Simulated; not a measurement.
# BaIn2As2, a composed functional: a self-consistent calculation at fixed positions

Program: an electronic-structure code (development build), plane waves with its own PAW datasets. The cell is a known structure type with other elements put in, then strained and with its atoms displaced. It was generated, and needn't be a real material.

## Input

Lengths are in Å, energies in eV and positions fractional. Keys for the starting density, mixing and convergence are left out.

```yaml
crystal:
  lattice:
    - [-0.039025, 4.542699, -0.006153]
    - [4.658569, -0.039025, 0.041383]
    - [2.260917, 2.259101, -5.390658]
  atoms:
    - { symbol: Ba, position: [0.977146, 0.035811, 0.993595] }
    - { symbol: In, position: [0.768073, 0.274235, 0.475025] }
    - { symbol: In, position: [0.267705, 0.767026, 0.468923] }
    - { symbol: As, position: [0.395965, 0.370329, 0.205161] }
    - { symbol: As, position: [0.65338, 0.613407, 0.762562] }
kpoints:
  mp_grid: { grid: [4, 4, 4], shift: [0.5, 0.0, 0.0] }
magnetization:
  spin_polarized: false
scf:
  occupations: { method: gaussian, width: 0.1837 }
  lower_state_search: "off"
hamiltonian:
  pseudopotentials: { kind: paw }
  xc: { exchange: slater, correlation: lyp }
basis:
  ecutwfc: 420
```

## Result

- Free energy: -25981.3693 eV per cell, -5196.2739 eV per atom (its zero depends on the PAW datasets)
- Energy extrapolated to zero smearing: -25981.3528 eV per cell
- Valence electrons: 66
- k-points at the start of the run: 32
- Spin: not polarised

Electrons near each atom are the smooth valence density's integral over a sphere (radii in Å: Ba 1.40, In 1.40, As 1.40). The spheres may overlap, only waves up to 11 Å⁻¹ are summed, and the values aren't ionic charges.

| Atom | Electrons |
|---|---|
| Ba 1 | 7.44 |
| In 2 | 11.66 |
| In 3 | 11.66 |
| As 4 | 14.26 |
| As 5 | 14.19 |

Long-wave Fourier components of the smooth valence density, as its integral over the cell times exp(-iG·r), in electrons:

| h k l | d, Å | Re | Im |
|---|---|---|---|
| 0 0 1 | 5.408 | -9.57 | -3.01 |
| 0 1 0 | 4.306 | -12.4 | -2.12 |
| 0 1 1 | 4.250 | -13.0 | -3.97 |
| 1 0 1 | 4.192 | -15.0 | 2.06 |
| 1 0 0 | 4.184 | -10.9 | 3.37 |
| 1 -1 0 | 3.280 | 8.17 | -3.16 |
| 1 1 1 | 3.225 | 8.51 | 0.85 |
| 0 1 -1 | 2.876 | 13.8 | -1.38 |
| 1 0 2 | 2.827 | 11.1 | 1.15 |
| 0 1 2 | 2.826 | 10.2 | 1.49 |
| 1 -1 1 | 2.822 | 21.0 | 3.45 |
| 1 0 -1 | 2.820 | 14.2 | -2.66 |
| 1 -1 -1 | 2.787 | 19.1 | -2.09 |
| 1 1 0 | 2.783 | 16.5 | -3.60 |

This state isn't known to be the ground state.
